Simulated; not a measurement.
# Rh2Sb4, a composed functional: a self-consistent calculation at fixed positions

Program: an electronic-structure code (development build), plane waves with its own PAW datasets. The cell is a known structure type with other elements put in, then strained and with its atoms displaced. It was generated, and needn't be a real material.

## Input

Lengths are in Å, energies in eV and positions fractional. Keys for the starting density, mixing and convergence are left out.

```yaml
crystal:
  lattice:
    - [6.049291, 0.031121, -0.029302]
    - [0.034901, 6.509347, 0.021007]
    - [-0.015652, 0.010006, 3.20085]
  atoms:
    - { symbol: Rh, position: [0.999253, 0.989749, 0.019235] }
    - { symbol: Rh, position: [0.521081, 0.498997, 0.49962] }
    - { symbol: Sb, position: [0.187003, 0.383141, 0.97918] }
    - { symbol: Sb, position: [0.826164, 0.645821, 0.020093] }
    - { symbol: Sb, position: [0.666599, 0.108227, 0.498144] }
    - { symbol: Sb, position: [0.352918, 0.85394, 0.489994] }
kpoints:
  mp_grid: { grid: [3, 3, 6], shift: [0.0, 0.0, 0.5] }
magnetization:
  spin_polarized: false
scf:
  occupations: { method: cold, width: 0.0471 }
  lower_state_search: "off"
hamiltonian:
  pseudopotentials: { kind: paw }
  xc: { exchange: r2scan, correlation: pbe }
basis:
  ecutwfc: 500
```

## Result

- Free energy: -38826.0632 eV per cell, -6471.0105 eV per atom (its zero depends on the PAW datasets)
- Energy extrapolated to zero smearing: -38826.0633 eV per cell
- Valence electrons: 94
- k-points at the start of the run: 27
- Spin: not polarised

Electrons near each atom are the smooth valence density's integral over a sphere (radii in Å: Rh 1.40, Sb 1.40). The spheres may overlap, only waves up to 11 Å⁻¹ are summed, and the values aren't ionic charges.

| Atom | Electrons |
|---|---|
| Rh 1 | 16.39 |
| Rh 2 | 16.53 |
| Sb 3 | 13.17 |
| Sb 4 | 13.30 |
| Sb 5 | 13.29 |
| Sb 6 | 13.31 |

Long-wave Fourier components of the smooth valence density, as its integral over the cell times exp(-iG·r), in electrons:

| h k l | d, Å | Re | Im |
|---|---|---|---|
| 0 1 0 | 6.509 | 0.41 | 4.64 |
| 1 0 0 | 6.049 | -3.13 | 2.49 |
| 1 1 0 | 4.454 | 10.5 | 2.36 |
| 1 -1 0 | 4.408 | 13.7 | 1.73 |
| 0 2 0 | 3.255 | 20.8 | 1.78 |
| 0 0 1 | 3.201 | -0.23 | -2.06 |
| 2 0 0 | 3.024 | 3.04 | -0.90 |
| 0 1 1 | 2.880 | -0.65 | -1.43 |
| 1 2 0 | 2.879 | 28.7 | 1.96 |
| 0 1 -1 | 2.865 | -4.73 | 2.17 |
| 1 -2 0 | 2.853 | -28.9 | 2.04 |
| 1 0 -1 | 2.841 | 35.2 | -1.25 |
| 1 0 1 | 2.818 | 38.2 | -3.06 |
| 2 1 0 | 2.754 | -17.2 | 3.79 |

This state isn't known to be the ground state.
